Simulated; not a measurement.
# C4La2B4, PBEsol with spin-orbit coupling: a self-consistent calculation at fixed positions

Program: an electronic-structure code (development build), plane waves with its own PAW datasets. The cell matches entry 2107218 of the Crystallography Open Database, at 1.029 times its volume per atom.

## Input

Lengths are in Å, energies in eV and positions fractional. Keys for the starting density, mixing and convergence are left out.

```yaml
crystal:
  lattice:
    - [3.858406, 0.0, 0.0]
    - [0.0, 3.858406, 0.0]
    - [0.0, 0.0, 7.999595]
  atoms:
    - { symbol: C, position: [0.173, 0.5, 0.25] }
    - { symbol: C, position: [0.5, 0.827, 0.75] }
    - { symbol: C, position: [0.827, 0.5, 0.25] }
    - { symbol: C, position: [0.5, 0.173, 0.75] }
    - { symbol: La, position: [0.0, 0.0, 0.0] }
    - { symbol: La, position: [0.0, 0.0, 0.5] }
    - { symbol: B, position: [0.5, 0.226, 0.25] }
    - { symbol: B, position: [0.226, 0.5, 0.75] }
    - { symbol: B, position: [0.5, 0.774, 0.25] }
    - { symbol: B, position: [0.774, 0.5, 0.75] }
kpoints:
  mp_grid: { grid: [5, 5, 3], shift: [0.5, 0.5, 0.0] }
magnetization:
  noncollinear: true
  spin_orbit: true
scf:
  occupations: { method: fermi_dirac, width: 0.0136 }
hamiltonian:
  pseudopotentials: { kind: paw_fr }
  xc: pbesol
basis:
  ecutwfc: 420
```

## Result

- Free energy: -13933.3003 eV per cell, -1393.3300 eV per atom (its zero depends on the PAW datasets)
- Energy extrapolated to zero smearing: -13933.2996 eV per cell
- Valence electrons: 50
- k-points at the start of the run: 12
- Spin: spinor wavefunctions, with every site's spin moment under 0.01 μB

Electrons near each atom are the smooth valence density's integral over a sphere (radii in Å: C 1.06, La 1.40, B 1.15). The spheres may overlap, only waves up to 11 Å⁻¹ are summed, and the values aren't ionic charges.

| Atom | Electrons |
|---|---|
| C 1 | 4.49 |
| C 2 | 4.49 |
| C 3 | 4.49 |
| C 4 | 4.49 |
| La 5 | 8.29 |
| La 6 | 8.29 |
| B 7 | 3.38 |
| B 8 | 3.38 |
| B 9 | 3.38 |
| B 10 | 3.38 |

Long-wave Fourier components of the smooth valence density, as its integral over the cell times exp(-iG·r), in electrons:

| h k l | d, Å | Re | Im |
|---|---|---|---|
| 0 0 2 | 4.000 | -7.64 | 0.00 |
| 0 1 0 | 3.858 | 5.20 | 0.00 |
| 1 0 0 | 3.858 | 5.20 | 0.00 |
| 0 1 1 | 3.475 | 0.00 | 3.80 |
| 0 1 -1 | 3.475 | 0.00 | -3.80 |
| 1 0 1 | 3.475 | 0.00 | -3.80 |
| 1 0 -1 | 3.475 | 0.00 | 3.80 |
| 0 1 2 | 2.777 | 11.3 | 0.00 |
| 0 1 -2 | 2.777 | 11.3 | 0.00 |
| 1 0 2 | 2.777 | 11.3 | 0.00 |
| 1 0 -2 | 2.777 | 11.3 | 0.00 |
| 1 1 0 | 2.728 | 1.80 | 0.00 |
| 1 -1 0 | 2.728 | 1.80 | 0.00 |
| 1 1 2 | 2.254 | 7.82 | 0.00 |

This state isn't known to be the ground state.
